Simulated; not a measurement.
# Rb2I6Pt, r2SCAN: a self-consistent calculation at fixed positions

Program: an electronic-structure code (development build), plane waves with its own PAW datasets. The cell is strained, with displaced atoms. It was generated, and needn't be a real material.

## Input

Lengths are in Å, energies in eV and positions fractional. Keys for the starting density, mixing and convergence are left out.

```yaml
crystal:
  lattice:
    - [-0.005122, 5.736988, 5.672091]
    - [5.691463, -0.021519, 5.688487]
    - [5.66029, 5.722211, 0.009654]
  atoms:
    - { symbol: Rb, position: [0.225508, 0.261159, 0.270361] }
    - { symbol: Rb, position: [0.72724, 0.750982, 0.766666] }
    - { symbol: I, position: [0.241189, 0.260189, 0.752148] }
    - { symbol: I, position: [0.766623, 0.74707, 0.269844] }
    - { symbol: I, position: [0.747003, 0.255896, 0.239816] }
    - { symbol: I, position: [0.205029, 0.751976, 0.773277] }
    - { symbol: I, position: [0.22922, 0.763811, 0.237365] }
    - { symbol: I, position: [0.774357, 0.222457, 0.790598] }
    - { symbol: Pt, position: [0.002759, 0.996478, 0.006854] }
kpoints:
  mp_grid: { grid: [3, 3, 3], shift: [0.0, 0.0, 0.5] }
magnetization:
  spin_polarized: false
scf:
  occupations: { method: fermi_dirac, width: 0.0556 }
  lower_state_search: "off"
hamiltonian:
  pseudopotentials: { kind: paw }
  xc: r2scan
basis:
  ecutwfc: 500
```

## Result

- Free energy: -64268.8382 eV per cell, -7140.9820 eV per atom (its zero depends on the PAW datasets)
- Energy extrapolated to zero smearing: -64268.8377 eV per cell
- Valence electrons: 138
- k-points at the start of the run: 14
- Spin: not polarised

Electrons near each atom are the smooth valence density's integral over a sphere (radii in Å: Rb 1.40, I 1.40, Pt 1.40). The spheres may overlap, only waves up to 11 Å⁻¹ are summed, and the values aren't ionic charges.

| Atom | Electrons |
|---|---|
| Rb 1 | 7.44 |
| Rb 2 | 7.44 |
| I 3 | 15.06 |
| I 4 | 15.06 |
| I 5 | 15.07 |
| I 6 | 15.07 |
| I 7 | 15.13 |
| I 8 | 15.15 |
| Pt 9 | 16.93 |

Long-wave Fourier components of the smooth valence density, as the integral over the cell of the density times exp(-iG·r), in electrons:

| h k l | d, Å | Re | Im |
|---|---|---|---|
| 0 1 0 | 6.606 | 17.8 | 0.56 |
| 1 0 0 | 6.580 | 26.6 | 0.22 |
| 1 1 1 | 6.573 | 23.5 | -1.37 |
| 0 0 1 | 6.558 | 22.3 | -1.13 |
| 1 0 1 | 5.740 | 31.3 | 1.84 |
| 0 1 1 | 5.678 | 30.6 | -0.23 |
| 1 1 0 | 5.675 | 30.0 | 4.43 |
| 1 -1 0 | 4.050 | 0.41 | -1.52 |
| 0 1 -1 | 4.038 | 0.48 | -2.13 |
| 2 1 1 | 4.034 | 0.10 | 11.6 |
| 1 1 2 | 4.024 | 0.24 | -4.69 |
| 1 2 1 | 4.023 | -0.40 | 0.94 |
| 1 0 -1 | 4.005 | 0.03 | -0.58 |
| 1 -1 1 | 3.463 | -0.78 | 0.73 |

This state isn't known to be the ground state.
